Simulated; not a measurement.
# Si8Pu4, r2SCAN: a self-consistent calculation at fixed positions

Program: an electronic-structure code (development build), plane waves with its own PAW datasets. The cell matches entry 1537743 of the Crystallography Open Database, at 1.046 times its volume per atom.

## Input

Lengths are in Å, energies in eV and positions fractional. Keys for the starting density, mixing and convergence are left out.

```yaml
crystal:
  lattice:
    - [-2.01376376, 2.01376376, 6.96466823]
    - [4.02752753, -4.02752753, 13.92933645]
    - [2.01376376, 2.01376376, -6.96466823]
  atoms:
    - { symbol: Si, position: [0.417, 0.2085, 0.0] }
    - { symbol: Si, position: [0.417, 0.7085, 0.0] }
    - { symbol: Si, position: [0.167, 0.3335, 0.5] }
    - { symbol: Si, position: [0.167, 0.8335, 0.5] }
    - { symbol: Si, position: [0.333, 0.4165, 0.5] }
    - { symbol: Si, position: [0.333, 0.9165, 0.5] }
    - { symbol: Si, position: [0.583, 0.2915, 0.0] }
    - { symbol: Si, position: [0.583, 0.7915, 0.0] }
    - { symbol: Pu, position: [0.0, 0.0, 0.0], spin: 5.0 }
    - { symbol: Pu, position: [0.0, 0.5, 0.0], spin: 5.0 }
    - { symbol: Pu, position: [0.75, 0.125, 0.5], spin: 5.0 }
    - { symbol: Pu, position: [0.75, 0.625, 0.5], spin: 5.0 }
kpoints:
  mp_grid: { grid: [5, 3, 6], shift: [0.0, 0.5, 0.0] }
magnetization:
  spin_polarized: true
scf:
  occupations: { method: fermi_dirac }
hamiltonian:
  pseudopotentials: { kind: paw }
  xc: r2scan
basis:
  ecutwfc: 500
```

## Result

- Free energy: -65433.6519 eV per cell, -5452.8043 eV per atom (its zero depends on the PAW datasets)
- Energy extrapolated to zero smearing: -65433.4912 eV per cell
- Valence electrons: 96
- k-points at the start of the run: 46 (the crystal's symmetry wasn't imposed)
- Spin: collinear
- Total spin moment of the cell: about 0.0 μB

Electrons near each atom are the smooth valence density's integral over a sphere (radii in Å: Si 1.40, Pu 1.40). The spheres may overlap, only waves up to 11 Å⁻¹ are summed, and the values aren't ionic charges. The spin moments are the program's own, from other spheres that don't overlap.

| Atom | Electrons | Spin moment, μB |
|---|---|---|
| Si 1 | 3.73 | -0.02 |
| Si 2 | 3.73 | 0.02 |
| Si 3 | 3.73 | 0.00 |
| Si 4 | 3.73 | 0.00 |
| Si 5 | 3.73 | -0.02 |
| Si 6 | 3.73 | 0.02 |
| Si 7 | 3.73 | 0.00 |
| Si 8 | 3.73 | 0.00 |
| Pu 9 | 13.33 | -4.99 |
| Pu 10 | 13.33 | 4.99 |
| Pu 11 | 13.33 | 4.99 |
| Pu 12 | 13.33 | -4.99 |

Long-wave Fourier components of the smooth valence density, as the integral over the cell of the density times exp(-iG·r), in electrons:

| h k l | d, Å | Re | Im |
|---|---|---|---|
| 1 0 -1 | 3.869 | 13.2 | -13.2 |
| 0 2 0 | 3.869 | 13.2 | -13.2 |
| 0 2 -1 | 3.869 | 13.1 | 13.1 |
| 1 0 0 | 3.869 | 13.1 | 13.1 |
| 2 4 -2 | 3.482 | 29.4 | 0.00 |
| 2 2 -2 | 3.042 | 15.0 | 15.0 |
| 1 4 -1 | 3.042 | 15.0 | 15.0 |
| 1 4 -2 | 3.042 | 15.0 | -15.0 |
| 2 2 -1 | 3.042 | 15.0 | -15.0 |
| 2 0 -1 | 2.636 | 27.2 | 0.00 |
| 0 4 -1 | 2.636 | 27.2 | 0.00 |
| 1 2 -2 | 2.636 | 27.2 | 0.00 |
| 1 2 0 | 2.636 | 27.2 | 0.00 |
| 3 4 -3 | 2.291 | 10.7 | -10.7 |

This state isn't known to be the ground state. An open f shell has many self-consistent states, and a run often ends in a higher one.
